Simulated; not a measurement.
# LuSi2Ru2, r2SCAN: a self-consistent calculation at fixed positions

Program: an electronic-structure code (development build), plane waves with its own PAW datasets. The cell is a known structure type with other elements put in, at an estimated volume. It was generated, and needn't be a real material.

## Input

Lengths are in Å, energies in eV and positions fractional. Keys for the starting density, mixing and convergence are left out.

```yaml
crystal:
  lattice:
    - [0.0, 4.193586, 0.0]
    - [4.193586, 0.0, 0.0]
    - [2.096793, 2.096793, -4.792757]
  atoms:
    - { symbol: Lu, position: [0.0, 0.0, 0.0] }
    - { symbol: Si, position: [0.375, 0.375, 0.25] }
    - { symbol: Si, position: [0.625, 0.625, 0.75] }
    - { symbol: Ru, position: [0.75, 0.25, 0.5] }
    - { symbol: Ru, position: [0.25, 0.75, 0.5] }
kpoints:
  mp_grid: { grid: [5, 5, 4], shift: [0.5, 0.5, 0.0] }
magnetization:
  spin_polarized: false
scf:
  occupations: { method: gaussian, width: 0.1348 }
  lower_state_search: "off"
hamiltonian:
  pseudopotentials: { kind: paw }
  xc: r2scan
basis:
  ecutwfc: 500
```

## Result

- Free energy: -27807.7507 eV per cell, -5561.5501 eV per atom (its zero depends on the PAW datasets)
- Energy extrapolated to zero smearing: -27807.7385 eV per cell
- Valence electrons: 65
- k-points at the start of the run: 33
- Spin: not polarised

Electrons near each atom are the smooth valence density's integral over a sphere (radii in Å: Lu 1.40, Si 1.40, Ru 1.40). The spheres may overlap, only waves up to 11 Å⁻¹ are summed, and the values aren't ionic charges.

| Atom | Electrons |
|---|---|
| Lu 1 | 22.75 |
| Si 2 | 3.90 |
| Si 3 | 3.90 |
| Ru 4 | 15.40 |
| Ru 5 | 15.40 |

Long-wave Fourier components of the smooth valence density, as its integral over the cell times exp(-iG·r), in electrons:

| h k l | d, Å | Re | Im |
|---|---|---|---|
| 0 0 1 | 4.793 | -5.12 | 0.00 |
| 0 1 0 | 3.842 | 16.8 | 0.00 |
| 0 1 1 | 3.842 | 16.8 | 0.00 |
| 1 0 0 | 3.842 | 16.8 | 0.00 |
| 1 0 1 | 3.842 | 16.8 | 0.00 |
| 1 1 1 | 2.965 | -0.06 | 0.00 |
| 1 -1 0 | 2.965 | -0.06 | 0.00 |
| 0 1 2 | 2.542 | 16.2 | 0.00 |
| 0 1 -1 | 2.542 | 16.2 | 0.00 |
| 1 0 2 | 2.542 | 16.2 | 0.00 |
| 1 0 -1 | 2.542 | 16.2 | 0.00 |
| 1 1 0 | 2.522 | 31.4 | 0.00 |
| 1 1 2 | 2.522 | 31.4 | 0.00 |
| 1 -1 1 | 2.522 | 31.4 | 0.00 |

This state isn't known to be the ground state.
